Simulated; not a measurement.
# GeTiPt, PBE: a self-consistent calculation at fixed positions

Program: an electronic-structure code (development build), plane waves with its own PAW datasets. The cell is a known structure type with other elements put in, then strained and with its atoms displaced. It was generated, and needn't be a real material.

## Input

Lengths are in Å, energies in eV and positions fractional. Keys for the starting density, mixing and convergence are left out.

```yaml
crystal:
  lattice:
    - [-0.108783, 2.842028, 2.825395]
    - [2.80466, -0.056804, 2.773416]
    - [2.809776, 2.795165, -0.06192]
  atoms:
    - { symbol: Ge, position: [0.512385, 0.497605, 0.506868] }
    - { symbol: Ti, position: [0.004311, 0.99732, 0.998993] }
    - { symbol: Pt, position: [0.260934, 0.25446, 0.250662] }
kpoints:
  mp_grid: { grid: [5, 6, 6], shift: [0.5, 0.0, 0.0] }
magnetization:
  spin_polarized: false
scf:
  occupations: { method: fermi_dirac }
  lower_state_search: "off"
hamiltonian:
  pseudopotentials: { kind: paw }
  xc: pbe
basis:
  ecutwfc: 420
```

## Result

- Free energy: -19319.5236 eV per cell, -6439.8412 eV per atom (its zero depends on the PAW datasets)
- Energy extrapolated to zero smearing: -19319.5233 eV per cell
- Valence electrons: 44
- k-points at the start of the run: 92
- Spin: not polarised

Electrons near each atom are the smooth valence density's integral over a sphere (radii in Å: Ge 1.40, Ti 1.40, Pt 1.40). The spheres may overlap, only waves up to 11 Å⁻¹ are summed, and the values aren't ionic charges.

| Atom | Electrons |
|---|---|
| Ge 1 | 13.53 |
| Ti 2 | 11.37 |
| Pt 3 | 17.69 |

Long-wave Fourier components of the smooth valence density, as the integral over the cell of the density times exp(-iG·r), in electrons:

| h k l | d, Å | Re | Im |
|---|---|---|---|
| 1 0 0 | 3.366 | -3.14 | -11.4 |
| 0 0 1 | 3.293 | -2.38 | -11.3 |
| 0 1 0 | 3.285 | -2.68 | -11.8 |
| 1 1 1 | 3.199 | -1.13 | 12.5 |
| 0 1 1 | 2.858 | 6.09 | 0.23 |
| 1 0 1 | 2.846 | 6.04 | -0.53 |
| 1 1 0 | 2.829 | 6.10 | 0.33 |
| 1 -1 0 | 2.054 | 19.0 | -1.17 |
| 1 0 -1 | 2.052 | 19.0 | -0.85 |
| 0 1 -1 | 2.011 | 18.5 | 0.32 |
| 2 1 1 | 2.002 | 18.2 | -2.53 |
| 1 1 2 | 1.981 | 18.1 | -1.70 |
| 1 2 1 | 1.972 | 18.0 | -1.38 |
| 1 -1 -1 | 1.758 | -2.33 | 4.94 |

This state isn't known to be the ground state.
